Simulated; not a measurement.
# Rb2Cl4Cu2S2, a composed functional: a self-consistent calculation at fixed positions

Program: an electronic-structure code (development build), plane waves with its own PAW datasets. The cell is a known structure type with other elements put in, at an estimated volume. It was generated, and needn't be a real material.

## Input

Lengths are in Å, energies in eV and positions fractional. Keys for the starting density, mixing and convergence are left out.

```yaml
crystal:
  lattice:
    - [4.046797, 0.0, 0.0]
    - [2.023399, -6.518311, 0.0]
    - [0.0, 0.0, -8.765512]
  atoms:
    - { symbol: Rb, position: [0.2997, 0.4006, 0.75] }
    - { symbol: Rb, position: [0.7003, 0.5994, 0.25] }
    - { symbol: Cl, position: [0.35239, 0.29522, 0.43825] }
    - { symbol: Cl, position: [0.64761, 0.70478, 0.93825] }
    - { symbol: Cl, position: [0.64761, 0.70478, 0.56175] }
    - { symbol: Cl, position: [0.35239, 0.29522, 0.06175] }
    - { symbol: Cu, position: [0.0, 0.0, 0.5] }
    - { symbol: Cu, position: [0.0, 0.0, 0.0] }
    - { symbol: S, position: [0.93727, 0.12546, 0.75] }
    - { symbol: S, position: [0.06273, 0.87454, 0.25] }
kpoints:
  mp_grid: { grid: [5, 3, 2], shift: [0.5, 0.5, 0.0] }
magnetization:
  spin_polarized: false
scf:
  occupations: { method: fermi_dirac }
  lower_state_search: "off"
hamiltonian:
  pseudopotentials: { kind: paw }
  xc: { exchange: r2scan, correlation: pbe }
basis:
  ecutwfc: 500
```

## Result

- Free energy: -25966.6711 eV per cell, -2596.6671 eV per atom (its zero depends on the PAW datasets)
- Energy extrapolated to zero smearing: -25966.4630 eV per cell
- Valence electrons: 96
- k-points at the start of the run: 16
- Spin: not polarised

Electrons near each atom are the smooth valence density's integral over a sphere (radii in Å: Rb 1.40, Cl 1.28, Cu 1.40, S 1.32). The spheres may overlap, only waves up to 11 Å⁻¹ are summed, and the values aren't ionic charges.

| Atom | Electrons |
|---|---|
| Rb 1 | 7.62 |
| Rb 2 | 7.62 |
| Cl 3 | 6.17 |
| Cl 4 | 6.17 |
| Cl 5 | 6.17 |
| Cl 6 | 6.17 |
| Cu 7 | 18.07 |
| Cu 8 | 18.07 |
| S 9 | 5.25 |
| S 10 | 5.25 |

Long-wave Fourier components of the smooth valence density, as its integral over the cell times exp(-iG·r), in electrons:

| h k l | d, Å | Re | Im |
|---|---|---|---|
| 0 1 0 | 6.518 | 23.6 | 0.00 |
| 0 1 1 | 5.231 | 6.09 | 0.00 |
| 0 1 -1 | 5.231 | -6.09 | 0.00 |
| 0 0 2 | 4.383 | 27.2 | 0.00 |
| 1 0 0 | 3.865 | 23.7 | 0.00 |
| 1 1 0 | 3.865 | 23.7 | 0.00 |
| 0 1 2 | 3.637 | 31.0 | 0.00 |
| 0 1 -2 | 3.637 | 31.0 | 0.00 |
| 1 0 1 | 3.536 | 1.86 | 0.00 |
| 1 0 -1 | 3.536 | -1.86 | 0.00 |
| 1 1 1 | 3.536 | -1.86 | 0.00 |
| 1 1 -1 | 3.536 | 1.86 | 0.00 |
| 0 2 0 | 3.259 | 19.5 | 0.00 |
| 0 2 1 | 3.055 | 0.10 | 0.00 |

This state isn't known to be the ground state.
